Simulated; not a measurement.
# PSe, PBEsol: a self-consistent calculation at fixed positions

Program: an electronic-structure code (development build), plane waves with its own PAW datasets. The system is an isolated atom, molecule or cluster in a periodic box.

## Input

Lengths are in Å, energies in eV and positions fractional. Keys for the starting density, mixing and convergence are left out.

```yaml
crystal:
  lattice:
    - [9.528668, 0.0, 0.0]
    - [0.0, 11.855856, 0.0]
    - [0.0, 0.0, 12.448763]
  atoms:
    - { symbol: P, position: [0.772725, 0.582172, 0.041121] }
    - { symbol: Se, position: [0.817964, 0.369119, 0.156689] }
kpoints:
  mp_grid: { grid: [1, 1, 1], shift: [0.0, 0.0, 0.0] }
magnetization:
  spin_polarized: false
scf:
  occupations: { method: fermi_dirac }
  lower_state_search: "off"
hamiltonian:
  pseudopotentials: { kind: paw }
  xc: pbesol
basis:
  ecutwfc: 420
```

## Result

- Free energy: -6158.5741 eV per cell, -3079.2871 eV per atom (its zero depends on the PAW datasets)
- Energy extrapolated to zero smearing: -6158.4605 eV per cell
- Valence electrons: 21
- k-points at the start of the run: 1
- Spin: not polarised

Electrons near each atom are the smooth valence density's integral over a sphere (radii in Å: P 1.39, Se 1.40). The spheres may overlap, only waves up to 11 Å⁻¹ are summed, and the values aren't ionic charges.

| Atom | Electrons |
|---|---|
| P 1 | 3.64 |
| Se 2 | 14.49 |

Long-wave Fourier components of the smooth valence density, as its integral over the cell times exp(-iG·r), in electrons:

| h k l | d, Å | Re | Im |
|---|---|---|---|
| 0 0 1 | 12.449 | 13.1 | -14.2 |
| 0 1 0 | 11.856 | -14.7 | -9.18 |
| 1 0 0 | 9.529 | 6.96 | 18.3 |
| 0 1 1 | 8.585 | -18.0 | 5.44 |
| 0 1 -1 | 8.585 | -0.69 | -13.8 |
| 1 0 1 | 7.566 | 16.3 | 6.16 |
| 1 0 -1 | 7.566 | -8.34 | 16.7 |
| 1 1 0 | 7.427 | 3.22 | -17.0 |
| 1 -1 0 | 7.427 | -12.6 | -8.57 |
| 1 1 1 | 6.378 | -11.1 | -14.3 |
| 1 1 -1 | 6.378 | 12.8 | -6.34 |
| 1 -1 1 | 6.378 | -11.1 | 5.05 |
| 1 -1 -1 | 6.378 | -1.52 | -17.0 |
| 0 0 2 | 6.224 | -2.28 | -15.2 |

This state isn't known to be the ground state.
